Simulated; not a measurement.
# Ga3Ta, PBE: a self-consistent calculation at fixed positions

Program: an electronic-structure code (development build), plane waves with its own PAW datasets. The cell matches entry 1522508 of the Crystallography Open Database, at 1.032 times its volume per atom.

## Input

Lengths are in Å, energies in eV and positions fractional. Keys for the starting density, mixing and convergence are left out.

```yaml
crystal:
  lattice:
    - [0.0, 3.829401, 0.0]
    - [3.829401, 0.0, 0.0]
    - [1.9147, 1.9147, -4.51647]
  atoms:
    - { symbol: Ga, position: [0.5, 0.5, 0.0] }
    - { symbol: Ta, position: [0.0, 0.0, 0.0] }
    - { symbol: Ga, position: [0.75, 0.25, 0.5] }
    - { symbol: Ga, position: [0.25, 0.75, 0.5] }
kpoints:
  mp_grid: { grid: [5, 5, 4], shift: [0.5, 0.5, 0.5] }
magnetization:
  spin_polarized: false
scf:
  occupations: { method: fermi_dirac, width: 0.0366 }
  lower_state_search: "off"
hamiltonian:
  pseudopotentials: { kind: paw }
  xc: pbe
basis:
  ecutwfc: 420
```

## Result

- Free energy: -21281.9397 eV per cell, -5320.4849 eV per atom (its zero depends on the PAW datasets)
- Energy extrapolated to zero smearing: -21281.9385 eV per cell
- Valence electrons: 52
- k-points at the start of the run: 30
- Spin: not polarised

Electrons near each atom are the smooth valence density's integral over a sphere (radii in Å: Ga 1.40, Ta 1.40). The spheres may overlap, only waves up to 11 Å⁻¹ are summed, and the values aren't ionic charges.

| Atom | Electrons |
|---|---|
| Ga 1 | 12.21 |
| Ta 2 | 11.18 |
| Ga 3 | 12.12 |
| Ga 4 | 12.12 |

Long-wave Fourier components of the smooth valence density, as its integral over the cell times exp(-iG·r), in electrons:

| h k l | d, Å | Re | Im |
|---|---|---|---|
| 0 0 1 | 4.516 | -1.46 | 0.00 |
| 0 1 0 | 3.526 | -2.05 | 0.00 |
| 0 1 1 | 3.526 | -2.05 | 0.00 |
| 1 0 0 | 3.526 | -2.05 | 0.00 |
| 1 0 1 | 3.526 | -2.05 | 0.00 |
| 1 1 1 | 2.708 | -2.82 | 0.00 |
| 1 -1 0 | 2.708 | -2.84 | 0.00 |
| 0 1 2 | 2.367 | -3.26 | 0.00 |
| 1 0 2 | 2.367 | -3.26 | 0.00 |
| 0 1 -1 | 2.367 | -3.26 | 0.00 |
| 1 0 -1 | 2.367 | -3.26 | 0.00 |
| 1 1 0 | 2.322 | 27.7 | 0.00 |
| 1 1 2 | 2.322 | 27.7 | 0.00 |
| 1 -1 1 | 2.322 | 27.7 | 0.00 |

This state isn't known to be the ground state.
